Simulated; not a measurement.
# Y2BaNiN5, a composed functional: a self-consistent calculation at fixed positions

Program: an electronic-structure code (development build), plane waves with its own PAW datasets. The cell is a known structure type with other elements put in, at an estimated volume. It was generated, and needn't be a real material.

## Input

Lengths are in Å, energies in eV and positions fractional. Keys for the starting density, mixing and convergence are left out.

```yaml
crystal:
  lattice:
    - [0.0, 5.783774, 0.0]
    - [3.774209, 0.0, 0.0]
    - [1.887104, 2.891887, -5.690924]
  atoms:
    - { symbol: "Y", position: [0.7022, 0.2022, 0.5956] }
    - { symbol: "Y", position: [0.2978, 0.7978, 0.4044] }
    - { symbol: Ba, position: [0.0, 0.0, 0.0] }
    - { symbol: Ni, position: [0.5, 0.5, 0.0] }
    - { symbol: "N", position: [0.1103, 0.3504, 0.2992] }
    - { symbol: "N", position: [0.5905, 0.3504, 0.2992] }
    - { symbol: "N", position: [0.8897, 0.6496, 0.7008] }
    - { symbol: "N", position: [0.4095, 0.6496, 0.7008] }
    - { symbol: "N", position: [0.5, 0.0, 0.0] }
kpoints:
  mp_grid: { grid: [4, 5, 3], shift: [0.0, 0.5, 0.5] }
magnetization:
  spin_polarized: false
scf:
  occupations: { method: gaussian, width: 0.0555 }
  lower_state_search: "off"
hamiltonian:
  pseudopotentials: { kind: paw }
  xc: { exchange: { slater: 0.48, b88: 0.52 }, correlation: lyp }
basis:
  ecutwfc: 420
```

## Result

- Free energy: -21098.9615 eV per cell, -2344.3291 eV per atom (its zero depends on the PAW datasets)
- Energy extrapolated to zero smearing: -21098.9522 eV per cell
- Valence electrons: 75
- k-points at the start of the run: 31
- Spin: not polarised

Electrons near each atom are the smooth valence density's integral over a sphere (radii in Å: Y 1.40, Ba 1.40, Ni 1.38, N 1.02). The spheres may overlap, only waves up to 11 Å⁻¹ are summed, and the values aren't ionic charges.

| Atom | Electrons |
|---|---|
| Y 1 | 9.22 |
| Y 2 | 9.22 |
| Ba 3 | 7.41 |
| Ni 4 | 18.16 |
| N 5 | 4.66 |
| N 6 | 4.66 |
| N 7 | 4.66 |
| N 8 | 4.66 |
| N 9 | 4.84 |

Long-wave Fourier components of the smooth valence density, as its integral over the cell times exp(-iG·r), in electrons:

| h k l | d, Å | Re | Im |
|---|---|---|---|
| 0 0 1 | 5.691 | 8.27 | 0.00 |
| 1 0 0 | 5.156 | -19.3 | 0.00 |
| 1 0 1 | 5.156 | -19.3 | 0.00 |
| 0 1 0 | 3.582 | -11.4 | 0.00 |
| 0 1 1 | 3.582 | -11.4 | 0.00 |
| 1 0 2 | 3.172 | -3.81 | 0.00 |
| 1 0 -1 | 3.172 | -3.81 | 0.00 |
| 1 1 1 | 3.161 | 3.54 | 0.00 |
| 1 -1 0 | 3.161 | 3.54 | 0.00 |
| 2 0 1 | 2.892 | 16.5 | 0.00 |
| 0 0 2 | 2.845 | 12.4 | 0.00 |
| 1 1 0 | 2.763 | 20.4 | 0.00 |
| 1 1 2 | 2.763 | 20.4 | 0.00 |
| 1 -1 1 | 2.763 | 20.4 | 0.00 |

This state isn't known to be the ground state.
